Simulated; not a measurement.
# Ag2Ca2Ge2, a composed functional: a self-consistent calculation at fixed positions

Program: an electronic-structure code (development build), plane waves with its own PAW datasets. The cell is a known structure type with other elements put in, at an estimated volume. It was generated, and needn't be a real material.

## Input

Lengths are in Å, energies in eV and positions fractional. Keys for the starting density, mixing and convergence are left out.

```yaml
crystal:
  lattice:
    - [4.359822, 0.0, 0.0]
    - [0.0, 4.359822, 0.0]
    - [0.0, 0.0, 7.493122]
  atoms:
    - { symbol: Ag, position: [0.0, 0.0, 0.0] }
    - { symbol: Ag, position: [0.5, 0.5, 0.0] }
    - { symbol: Ca, position: [0.5, 0.0, 0.6616] }
    - { symbol: Ca, position: [0.0, 0.5, 0.3384] }
    - { symbol: Ge, position: [0.5, 0.0, 0.2197] }
    - { symbol: Ge, position: [0.0, 0.5, 0.7803] }
kpoints:
  mp_grid: { grid: [4, 4, 3], shift: [0.0, 0.0, 0.5] }
magnetization:
  spin_polarized: false
scf:
  occupations: { method: fermi_dirac }
  lower_state_search: "off"
hamiltonian:
  pseudopotentials: { kind: paw }
  xc: { exchange: r2scan, correlation: pbesol }
basis:
  ecutwfc: 500
```

## Result

- Free energy: -27494.1598 eV per cell, -4582.3600 eV per atom (its zero depends on the PAW datasets)
- Energy extrapolated to zero smearing: -27494.1132 eV per cell
- Valence electrons: 86
- k-points at the start of the run: 12
- Spin: not polarised

Electrons near each atom are the smooth valence density's integral over a sphere (radii in Å: Ag 1.40, Ca 1.40, Ge 1.40). The spheres may overlap, only waves up to 11 Å⁻¹ are summed, and the values aren't ionic charges.

| Atom | Electrons |
|---|---|
| Ag 1 | 18.10 |
| Ag 2 | 18.10 |
| Ca 3 | 8.39 |
| Ca 4 | 8.39 |
| Ge 5 | 12.89 |
| Ge 6 | 12.89 |

Long-wave Fourier components of the smooth valence density, as its integral over the cell times exp(-iG·r), in electrons:

| h k l | d, Å | Re | Im |
|---|---|---|---|
| 0 0 1 | 7.493 | 31.1 | 0.00 |
| 0 1 1 | 3.768 | 0.00 | -10.3 |
| 0 1 -1 | 3.768 | 0.00 | 10.3 |
| 1 0 1 | 3.768 | 0.00 | 10.3 |
| 1 0 -1 | 3.768 | 0.00 | -10.3 |
| 0 0 2 | 3.747 | 2.73 | 0.00 |
| 1 1 0 | 3.083 | -5.24 | 0.00 |
| 1 -1 0 | 3.083 | -5.24 | 0.00 |
| 1 1 1 | 2.851 | 26.5 | 0.00 |
| 1 1 -1 | 2.851 | 26.5 | 0.00 |
| 1 -1 1 | 2.851 | 26.5 | 0.00 |
| 1 -1 -1 | 2.851 | 26.5 | 0.00 |
| 0 1 2 | 2.841 | 0.00 | -16.4 |
| 0 1 -2 | 2.841 | 0.00 | 16.4 |

This state isn't known to be the ground state.
